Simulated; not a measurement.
# Br6Tl6B2C2, a composed functional: a self-consistent calculation at fixed positions

Program: an electronic-structure code (development build), plane waves with its own PAW datasets. The cell is a known structure type with other elements put in, then strained and with its atoms displaced. It was generated, and needn't be a real material.

## Input

Lengths are in Å, energies in eV and positions fractional. Keys for the starting density, mixing and convergence are left out.

```yaml
crystal:
  lattice:
    - [8.572266, 0.037415, 0.040893]
    - [0.017706, 3.944791, -0.035942]
    - [-2.166537, -0.112705, 11.004368]
  atoms:
    - { symbol: Br, position: [0.648477, 0.742618, 0.590568] }
    - { symbol: Br, position: [0.354166, 0.244527, 0.406438] }
    - { symbol: Tl, position: [0.278412, 0.7463, 0.598027] }
    - { symbol: Tl, position: [0.71529, 0.240683, 0.399112] }
    - { symbol: Br, position: [0.092411, 0.241046, 0.124065] }
    - { symbol: Br, position: [0.905605, 0.753782, 0.873546] }
    - { symbol: Tl, position: [0.611245, 0.253264, 0.808677] }
    - { symbol: Tl, position: [0.389664, 0.753519, 0.191767] }
    - { symbol: Br, position: [0.022335, 0.255379, 0.632855] }
    - { symbol: Br, position: [0.978574, 0.743251, 0.369405] }
    - { symbol: Tl, position: [0.206338, 0.248957, 0.889049] }
    - { symbol: Tl, position: [0.798838, 0.749062, 0.114201] }
    - { symbol: B, position: [0.52915, 0.251554, 0.041468] }
    - { symbol: B, position: [0.474115, 0.744727, 0.961702] }
    - { symbol: C, position: [0.391674, 0.748002, 0.81498] }
    - { symbol: C, position: [0.602967, 0.248162, 0.179547] }
kpoints:
  mp_grid: { grid: [2, 5, 2], shift: [0.5, 0.5, 0.5] }
magnetization:
  spin_polarized: false
scf:
  occupations: { method: gaussian, width: 0.2415 }
  lower_state_search: "off"
hamiltonian:
  pseudopotentials: { kind: paw }
  xc:
    exchange: { pbe: { weight: 1.0, kappa: 0.751, mu: 0.1358 } }
    correlation: pbe
total_charge: -2
basis:
  ecutwfc: 420
```

## Result

- Free energy: -85000.4342 eV per cell, -5312.5271 eV per atom (its zero depends on the PAW datasets)
- Energy extrapolated to zero smearing: -85000.2974 eV per cell
- Valence electrons: 136
- k-points at the start of the run: 10
- Spin: not polarised

Electrons near each atom are the smooth valence density's integral over a sphere (radii in Å: Br 1.40, Tl 1.40, B 1.15, C 1.06). The spheres may overlap, only waves up to 11 Å⁻¹ are summed, and the values aren't ionic charges.

| Atom | Electrons |
|---|---|
| Br 1 | 6.09 |
| Br 2 | 6.09 |
| Tl 3 | 11.28 |
| Tl 4 | 11.28 |
| Br 5 | 6.08 |
| Br 6 | 6.08 |
| Tl 7 | 11.24 |
| Tl 8 | 11.25 |
| Br 9 | 6.08 |
| Br 10 | 6.08 |
| Tl 11 | 11.24 |
| Tl 12 | 11.25 |
| B 13 | 2.83 |
| B 14 | 2.65 |
| C 15 | 3.52 |
| C 16 | 3.62 |

Long-wave Fourier components of the smooth valence density, as its integral over the cell times exp(-iG·r), in electrons:

| h k l | d, Å | Re | Im |
|---|---|---|---|
| 0 0 1 | 11.013 | 5.51 | -0.35 |
| 1 0 0 | 8.419 | -11.8 | -0.10 |
| 1 0 -1 | 7.394 | -9.11 | -0.32 |
| 1 0 1 | 6.152 | 8.87 | 0.30 |
| 0 0 2 | 5.507 | -2.69 | -0.06 |
| 1 0 -2 | 5.066 | 11.7 | 0.13 |
| 1 0 2 | 4.256 | 2.94 | -0.97 |
| 2 0 0 | 4.209 | -13.9 | -0.19 |
| 2 0 -1 | 4.205 | -7.90 | 1.17 |
| 0 1 0 | 3.944 | 0.22 | -0.01 |
| 0 1 -1 | 3.735 | -6.42 | 0.53 |
| 2 0 1 | 3.706 | 18.3 | 0.12 |
| 2 0 -2 | 3.697 | -13.8 | -0.27 |
| 0 1 1 | 3.692 | 6.70 | -1.41 |

This state isn't known to be the ground state.
